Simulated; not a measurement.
# C2H4Cl2, r2SCAN50: a self-consistent calculation at fixed positions

Program: an electronic-structure code (development build), plane waves with its own PAW datasets. The system is an isolated atom, molecule or cluster in a periodic box.

## Input

Lengths are in Å, energies in eV and positions fractional. Keys for the starting density, mixing and convergence are left out.

```yaml
crystal:
  lattice:
    - [12.637675, 0.0, 0.0]
    - [0.0, 12.95612, 0.0]
    - [0.0, 0.0, 11.825142]
  atoms:
    - { symbol: C, position: [0.45226798, 0.555984097, 0.529906774] }
    - { symbol: C, position: [0.533823281, 0.47727301, 0.483855403] }
    - { symbol: H, position: [0.399141067, 0.516908265, 0.589251983] }
    - { symbol: H, position: [0.383727428, 0.585011017, 0.480062566] }
    - { symbol: H, position: [0.484800897, 0.625704087, 0.554163468] }
    - { symbol: H, position: [0.575229295, 0.514836591, 0.410094256] }
    - { symbol: Cl, position: [0.457000328, 0.374295913, 0.424922238] }
    - { symbol: Cl, position: [0.616272572, 0.433036882, 0.589905744] }
kpoints:
  mp_grid: { grid: [1, 1, 1], shift: [0, 0, 0] }
magnetization:
  spin_polarized: false
scf:
  occupations: { method: fixed }
hamiltonian:
  pseudopotentials: { kind: paw }
  xc: r2scan50
basis:
  ecutwfc: 500
```

## Result

- Free energy: -2734.4468 eV per cell, -341.8058 eV per atom (its zero depends on the PAW datasets)
- Valence electrons: 26
- k-points at the start of the run: 1
- Spin: not polarised

Electrons near each atom are the smooth valence density's integral over a sphere (radii in Å: C 1.06, H 0.66, Cl 1.28). The spheres may overlap, only waves up to 11 Å⁻¹ are summed, and the values aren't ionic charges.

| Atom | Electrons |
|---|---|
| C 1 | 4.66 |
| C 2 | 4.36 |
| H 3 | 0.87 |
| H 4 | 0.85 |
| H 5 | 0.95 |
| H 6 | 0.84 |
| Cl 7 | 6.36 |
| Cl 8 | 6.41 |

Long-wave Fourier components of the smooth valence density, as its integral over the cell times exp(-iG·r), in electrons:

| h k l | d, Å | Re | Im |
|---|---|---|---|
| 0 1 0 | 12.956 | -21.8 | -5.53 |
| 1 0 0 | 12.638 | -22.3 | 1.49 |
| 0 0 1 | 11.825 | -22.7 | 1.10 |
| 1 1 0 | 9.047 | 20.1 | 2.90 |
| 1 -1 0 | 9.047 | 17.2 | -6.32 |
| 0 1 1 | 8.734 | 17.9 | 2.89 |
| 0 1 -1 | 8.734 | 20.3 | 5.92 |
| 1 0 1 | 8.635 | 17.2 | -1.24 |
| 1 0 -1 | 8.635 | 22.0 | -0.73 |
| 1 1 1 | 7.185 | -14.4 | -0.23 |
| 1 1 -1 | 7.185 | -20.9 | -4.70 |
| 1 -1 1 | 7.185 | -14.7 | 4.12 |
| 1 -1 -1 | 7.185 | -15.7 | 5.66 |
| 0 2 0 | 6.478 | 12.2 | 7.24 |

This state isn't known to be the ground state.
